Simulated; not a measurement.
# Li2S2Rb2, a composed functional: a self-consistent calculation at fixed positions

Program: an electronic-structure code (development build), plane waves with its own PAW datasets. The cell is disordered. It was generated, and needn't be a real material.

## Input

Lengths are in Å, energies in eV and positions fractional. Keys for the starting density, mixing and convergence are left out.

```yaml
crystal:
  lattice:
    - [5.780981, 0.589487, -0.205166]
    - [0.664347, 5.135339, 0.064909]
    - [-0.283683, 0.191715, 5.257498]
  atoms:
    - { symbol: Li, position: [0.495151, 0.422115, 0.103784] }
    - { symbol: Li, position: [0.791977, 0.707897, 0.285552] }
    - { symbol: S, position: [0.003657, 0.902853, 0.621501] }
    - { symbol: S, position: [0.285756, 0.606153, 0.451548] }
    - { symbol: Rb, position: [0.034813, 0.157184, 0.11141] }
    - { symbol: Rb, position: [0.485649, 0.046817, 0.660398] }
kpoints:
  mp_grid: { grid: [3, 4, 4], shift: [0.0, 0.5, 0.0] }
magnetization:
  spin_polarized: false
scf:
  occupations: { method: methfessel_paxton, width: 0.2537 }
  lower_state_search: "off"
hamiltonian:
  pseudopotentials: { kind: paw }
  xc:
    exchange: { pbe: { weight: 1.0, kappa: 1.181, mu: 0.1626 } }
    correlation: pbesol
basis:
  ecutwfc: 420
```

## Result

- Free energy: -8685.6995 eV per cell, -1447.6166 eV per atom (its zero depends on the PAW datasets)
- Energy extrapolated to zero smearing: -8685.7059 eV per cell
- Valence electrons: 36
- k-points at the start of the run: 24
- Spin: not polarised

Electrons near each atom are the smooth valence density's integral over a sphere (radii in Å: Li 1.40, S 1.32, Rb 1.40). The spheres may overlap, only waves up to 11 Å⁻¹ are summed, and the values aren't ionic charges.

| Atom | Electrons |
|---|---|
| Li 1 | 2.59 |
| Li 2 | 2.55 |
| S 3 | 5.37 |
| S 4 | 5.32 |
| Rb 5 | 7.54 |
| Rb 6 | 7.56 |

Long-wave Fourier components of the smooth valence density, as the integral over the cell of the density times exp(-iG·r), in electrons:

| h k l | d, Å | Re | Im |
|---|---|---|---|
| 1 0 0 | 5.635 | 1.80 | -4.64 |
| 0 0 1 | 5.239 | -5.08 | -0.60 |
| 0 1 0 | 5.033 | 7.40 | -0.71 |
| 1 1 0 | 4.280 | 2.70 | 1.58 |
| 1 0 -1 | 4.038 | 2.97 | 6.98 |
| 0 1 1 | 3.749 | -2.22 | -0.26 |
| 1 0 1 | 3.664 | 3.68 | -1.90 |
| 0 1 -1 | 3.520 | -0.24 | -13.4 |
| 1 -1 0 | 3.384 | 3.69 | 0.77 |
| 1 1 -1 | 3.348 | 5.00 | -3.12 |
| 1 1 1 | 3.282 | -2.26 | -9.26 |
| 1 -1 -1 | 2.982 | 0.93 | 7.09 |
| 2 0 0 | 2.818 | 7.74 | 0.95 |
| 2 1 0 | 2.745 | 4.97 | -7.36 |

This state isn't known to be the ground state.
